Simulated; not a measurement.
# Pt5Tb, HSE06: a self-consistent calculation at fixed positions

Program: an electronic-structure code (development build), plane waves with its own PAW datasets. The cell is a known structure type with other elements put in, at an estimated volume. It was generated, and needn't be a real material.

## Input

Lengths are in Å, energies in eV and positions fractional. Keys for the starting density, mixing and convergence are left out.

```yaml
crystal:
  lattice:
    - [2.694225, 4.666532, 0.0]
    - [-2.694225, 4.666532, 0.0]
    - [0.0, 0.0, 4.426874]
  atoms:
    - { symbol: Pt, position: [0.3333, 0.3334, 0.0] }
    - { symbol: Pt, position: [0.6666, 0.6667, 0.0] }
    - { symbol: Pt, position: [0.5, 0.5, 0.5] }
    - { symbol: Pt, position: [0.5, 0.0, 0.5] }
    - { symbol: Pt, position: [0.0, 0.5, 0.5] }
    - { symbol: Tb, position: [0.0, 0.0, 0.0], spin: 6.0 }
kpoints:
  mp_grid: { grid: [4, 4, 4], shift: [0, 0, 0] }
magnetization:
  spin_polarized: true
scf:
  occupations: { method: gaussian, width: 0.0178 }
hamiltonian:
  pseudopotentials: { kind: paw }
  xc: hse06
basis:
  ecutwfc: 420
```

## Result

- Free energy: -72575.7757 eV per cell, -12095.9626 eV per atom (its zero depends on the PAW datasets)
- Energy extrapolated to zero smearing: -72575.7756 eV per cell
- Valence electrons: 109
- k-points at the start of the run: 21
- Spin: collinear
- Total spin moment of the cell: about 5.7 μB

Electrons near each atom are the smooth valence density's integral over a sphere (radii in Å: Pt 1.40, Tb 1.40). The spheres may overlap, only waves up to 11 Å⁻¹ are summed, and the values aren't ionic charges. The spin moments are the program's own, from other spheres that don't overlap.

| Atom | Electrons | Spin moment, μB |
|---|---|---|
| Pt 1 | 17.11 | -0.07 |
| Pt 2 | 17.11 | -0.07 |
| Pt 3 | 17.13 | -0.09 |
| Pt 4 | 17.13 | -0.10 |
| Pt 5 | 17.13 | -0.10 |
| Tb 6 | 16.45 | 6.04 |

Long-wave Fourier components of the smooth valence density, as its integral over the cell times exp(-iG·r), in electrons:

| h k l | d, Å | Re | Im |
|---|---|---|---|
| 0 1 0 | 4.667 | -14.2 | 0.00 |
| 1 0 0 | 4.667 | -14.2 | 0.00 |
| 1 1 0 | 4.667 | -14.2 | 0.00 |
| 0 0 1 | 4.427 | 0.41 | 0.00 |
| 0 1 1 | 3.212 | 11.9 | 0.00 |
| 0 1 -1 | 3.212 | 11.9 | 0.00 |
| 1 0 1 | 3.212 | 11.9 | 0.00 |
| 1 0 -1 | 3.212 | 11.9 | 0.00 |
| 1 1 1 | 3.212 | 12.0 | 0.00 |
| 1 1 -1 | 3.212 | 12.0 | 0.00 |
| 1 -1 0 | 2.694 | 19.9 | 0.01 |
| 1 2 0 | 2.694 | 19.9 | -0.01 |
| 2 1 0 | 2.694 | 19.9 | 0.01 |
| 0 2 0 | 2.333 | 25.2 | 0.01 |

This state isn't known to be the ground state. A hybrid can settle in a wrong state on a partly filled d or f shell, so these values are doubtful.
